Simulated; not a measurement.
# Fe2C2O6, LDA +U: a self-consistent calculation at fixed positions

Program: an electronic-structure code (development build), plane waves with its own PAW datasets. The cell matches entry 2104746 of the Crystallography Open Database, at 1.018 times its volume per atom.

## Input

Lengths are in Å, energies in eV and positions fractional. Keys for the starting density, mixing and convergence are left out.

```yaml
crystal:
  lattice:
    - [2.3575286, 1.36112066, 5.15888777]
    - [-2.3575286, 1.36112066, 5.15888777]
    - [0.0, -2.72224133, 5.15888777]
  atoms:
    - { symbol: Fe, position: [0.0, 0.0, 0.0] }
    - { symbol: Fe, position: [0.5, 0.5, 0.5] }
    - { symbol: C, position: [0.25, 0.25, 0.25] }
    - { symbol: C, position: [0.75, 0.75, 0.75] }
    - { symbol: O, position: [0.52427, 0.97573, 0.25] }
    - { symbol: O, position: [0.25, 0.52427, 0.97573] }
    - { symbol: O, position: [0.97573, 0.25, 0.52427] }
    - { symbol: O, position: [0.47573, 0.02427, 0.75] }
    - { symbol: O, position: [0.75, 0.47573, 0.02427] }
    - { symbol: O, position: [0.02427, 0.75, 0.47573] }
  symmetry: { detect: false, time_reversal: true }
kpoints:
  mp_grid: { grid: [5, 5, 5], shift: [0.5, 0.5, 0.5] }
magnetization:
  spin_polarized: true
scf:
  occupations: { method: fermi_dirac }
  lower_state_search: "off"
hamiltonian:
  pseudopotentials: { kind: paw }
  xc: lda
  hubbard:
    projectors: all-electron-ortho-atomic
    sites:
      - { species: Fe, l: d, u_eff: 1.79 }
      - { species: O, l: p, u_eff: 6.9 }
basis:
  ecutwfc: 420
```

## Result

- Free energy: -12635.6392 eV per cell, -1263.5639 eV per atom (its zero depends on the PAW datasets)
- Energy extrapolated to zero smearing: -12635.6376 eV per cell
- Valence electrons: 76
- k-points at the start of the run: 63
- Spin: collinear
- Total spin moment of the cell: about -8.0 μB

Electrons near each atom are the smooth valence density's integral over a sphere (radii in Å: Fe 1.40, C 1.06, O 0.95). The spheres may overlap, only waves up to 11 Å⁻¹ are summed, and the values aren't ionic charges. The spin moments are the program's own, from other spheres that don't overlap.

| Atom | Electrons | Spin moment, μB |
|---|---|---|
| Fe 1 | 15.18 | -3.51 |
| Fe 2 | 15.18 | -3.51 |
| C 3 | 5.77 | -0.01 |
| C 4 | 5.77 | -0.01 |
| O 5 | 6.00 | -0.04 |
| O 6 | 5.99 | -0.04 |
| O 7 | 6.00 | -0.04 |
| O 8 | 6.00 | -0.04 |
| O 9 | 5.99 | -0.04 |
| O 10 | 6.00 | -0.04 |

Long-wave Fourier components of the smooth valence density, as its integral over the cell times exp(-iG·r), in electrons:

| h k l | d, Å | Re | Im |
|---|---|---|---|
| 0 1 0 | 3.948 | -0.03 | 0.00 |
| 1 0 0 | 3.948 | 0.03 | 0.00 |
| 1 1 0 | 3.611 | 13.1 | 0.00 |
| 0 1 1 | 3.611 | 13.1 | 0.00 |
| 1 0 1 | 3.611 | 13.1 | 0.00 |
| 1 1 2 | 2.809 | 31.2 | 0.00 |
| 1 2 1 | 2.809 | 31.2 | 0.00 |
| 2 1 1 | 2.809 | 31.2 | 0.00 |
| 2 2 2 | 2.579 | -6.74 | 0.00 |
| 1 2 2 | 2.467 | -0.17 | 0.00 |
| 2 1 2 | 2.467 | 0.17 | 0.00 |
| 0 1 -1 | 2.357 | 12.6 | 0.00 |
| 1 0 -1 | 2.357 | 12.6 | 0.00 |
| 1 -1 0 | 2.357 | 12.7 | 0.00 |

This state isn't known to be the ground state.
